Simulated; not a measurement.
# P8Ni2, PBEsol: a self-consistent calculation at fixed positions

Program: an electronic-structure code (development build), plane waves with its own PAW datasets. The cell is a known structure type with other elements put in, at an estimated volume. It was generated, and needn't be a real material.

## Input

Lengths are in Å, energies in eV and positions fractional. Keys for the starting density, mixing and convergence are left out.

```yaml
crystal:
  lattice:
    - [5.00133283, 0.0, 0.0]
    - [0.0, 4.94396898, 0.0]
    - [-1.10176106, 0.0, 7.23384759]
  atoms:
    - { symbol: P, position: [0.7481, 0.2928, 0.7461] }
    - { symbol: P, position: [0.2519, 0.7928, 0.7539] }
    - { symbol: P, position: [0.2519, 0.7072, 0.2539] }
    - { symbol: P, position: [0.7481, 0.2072, 0.2461] }
    - { symbol: P, position: [0.6036, 0.8904, 0.4013] }
    - { symbol: P, position: [0.3964, 0.3904, 0.0987] }
    - { symbol: P, position: [0.3964, 0.1096, 0.5987] }
    - { symbol: P, position: [0.6036, 0.6096, 0.9013] }
    - { symbol: Ni, position: [0.0, 0.0, 0.0] }
    - { symbol: Ni, position: [0.0, 0.5, 0.5] }
kpoints:
  mp_grid: { grid: [4, 4, 3], shift: [0.0, 0.5, 0.0] }
magnetization:
  spin_polarized: false
scf:
  occupations: { method: fermi_dirac }
  lower_state_search: "off"
hamiltonian:
  pseudopotentials: { kind: paw }
  xc: pbesol
basis:
  ecutwfc: 420
```

## Result

- Free energy: -17530.1840 eV per cell, -1753.0184 eV per atom (its zero depends on the PAW datasets)
- Energy extrapolated to zero smearing: -17530.0797 eV per cell
- Valence electrons: 76
- k-points at the start of the run: 14
- Spin: not polarised

Electrons near each atom are the smooth valence density's integral over a sphere (radii in Å: P 1.39, Ni 1.38). The spheres may overlap, only waves up to 11 Å⁻¹ are summed, and the values aren't ionic charges.

| Atom | Electrons |
|---|---|
| P 1 | 4.80 |
| P 2 | 4.80 |
| P 3 | 4.80 |
| P 4 | 4.80 |
| P 5 | 4.96 |
| P 6 | 4.96 |
| P 7 | 4.96 |
| P 8 | 4.96 |
| Ni 9 | 17.33 |
| Ni 10 | 17.33 |

Long-wave Fourier components of the smooth valence density, as its integral over the cell times exp(-iG·r), in electrons:

| h k l | d, Å | Re | Im |
|---|---|---|---|
| 1 0 0 | 4.944 | 21.3 | 0.00 |
| 0 1 1 | 4.082 | 23.7 | 0.00 |
| 0 1 -1 | 4.082 | 23.7 | 0.00 |
| 0 0 2 | 3.617 | 22.9 | 0.00 |
| 1 1 0 | 3.496 | 5.30 | 0.00 |
| 1 -1 0 | 3.496 | -5.30 | 0.00 |
| 1 1 -1 | 3.288 | 28.0 | 0.00 |
| 1 -1 -1 | 3.288 | 28.0 | 0.00 |
| 1 0 -2 | 3.154 | 29.9 | 0.00 |
| 1 1 1 | 3.024 | 34.6 | 0.00 |
| 1 -1 1 | 3.024 | 34.6 | 0.00 |
| 0 1 2 | 2.919 | -4.17 | 0.00 |
| 0 1 -2 | 2.919 | 4.17 | 0.00 |
| 1 0 2 | 2.730 | 21.6 | 0.00 |

This state isn't known to be the ground state.
